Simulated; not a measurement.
# Mo2Mn4O8, PBE: a self-consistent calculation at fixed positions

Program: an electronic-structure code (development build), plane waves with its own PAW datasets. The cell is a known structure type with other elements put in, then strained and with its atoms displaced. It was generated, and needn't be a real material.

## Input

Lengths are in Å, energies in eV and positions fractional. Keys for the starting density, mixing and convergence are left out.

```yaml
crystal:
  lattice:
    - [0.000219, 5.925303, 0.002715]
    - [5.926659, 0.000219, -0.003115]
    - [2.965952, 2.96057, -4.78079]
  atoms:
    - { symbol: Mo, position: [0.970444, 0.98647, 0.013129] }
    - { symbol: Mo, position: [0.787252, 0.287343, 0.462866] }
    - { symbol: Mn, position: [0.860527, 0.583951, 0.785093] }
    - { symbol: Mn, position: [0.403262, 0.650089, 0.2385] }
    - { symbol: Mn, position: [0.370848, 0.63231, 0.727805] }
    - { symbol: Mn, position: [0.397899, 0.127461, 0.238933] }
    - { symbol: O, position: [0.610603, 0.396793, 0.243129] }
    - { symbol: O, position: [0.180113, 0.445591, 0.684336] }
    - { symbol: O, position: [0.155982, 0.396329, 0.21541] }
    - { symbol: O, position: [0.11458, 0.82843, 0.77967] }
    - { symbol: O, position: [0.104731, 0.848915, 0.288297] }
    - { symbol: O, position: [0.623513, 0.359296, 0.780125] }
    - { symbol: O, position: [0.598153, 0.858723, 0.23663] }
    - { symbol: O, position: [0.651959, 0.850785, 0.749667] }
kpoints:
  mp_grid: { grid: [4, 4, 4], shift: [0.5, 0.5, 0.0] }
magnetization:
  spin_polarized: false
scf:
  occupations: { method: fermi_dirac }
  lower_state_search: "off"
hamiltonian:
  pseudopotentials: { kind: paw }
  xc: pbe
basis:
  ecutwfc: 420
```

## Result

- Free energy: -30038.1519 eV per cell, -2145.5823 eV per atom (its zero depends on the PAW datasets)
- Energy extrapolated to zero smearing: -30037.7340 eV per cell
- Valence electrons: 136
- k-points at the start of the run: 32
- Spin: not polarised

Electrons near each atom are the smooth valence density's integral over a sphere (radii in Å: Mo 1.40, Mn 1.40, O 0.95). The spheres may overlap, only waves up to 11 Å⁻¹ are summed, and the values aren't ionic charges.

| Atom | Electrons |
|---|---|
| Mo 1 | 12.81 |
| Mo 2 | 12.83 |
| Mn 3 | 14.81 |
| Mn 4 | 15.43 |
| Mn 5 | 15.01 |
| Mn 6 | 14.52 |
| O 7 | 5.69 |
| O 8 | 5.70 |
| O 9 | 5.68 |
| O 10 | 5.67 |
| O 11 | 5.58 |
| O 12 | 5.64 |
| O 13 | 5.88 |
| O 14 | 5.57 |

Long-wave Fourier components of the smooth valence density, as its integral over the cell times exp(-iG·r), in electrons:

| h k l | d, Å | Re | Im |
|---|---|---|---|
| 0 1 1 | 5.040 | -5.81 | -10.7 |
| 1 0 0 | 5.039 | -10.1 | -3.30 |
| 0 1 0 | 5.035 | -14.8 | 12.7 |
| 1 0 1 | 5.035 | -6.05 | 15.5 |
| 0 0 1 | 4.781 | 3.49 | -4.07 |
| 1 1 1 | 4.191 | -5.26 | 4.43 |
| 1 -1 0 | 4.190 | -3.80 | 1.15 |
| 1 -1 -1 | 3.153 | 15.1 | -2.85 |
| 1 1 2 | 3.151 | 16.2 | 3.48 |
| 1 1 0 | 3.151 | 16.2 | -0.28 |
| 1 -1 1 | 3.149 | 15.5 | -5.60 |
| 0 2 1 | 2.963 | 15.1 | 3.85 |
| 2 0 1 | 2.963 | 14.3 | -12.1 |
| 0 1 2 | 2.808 | 21.0 | -21.2 |

This state isn't known to be the ground state.
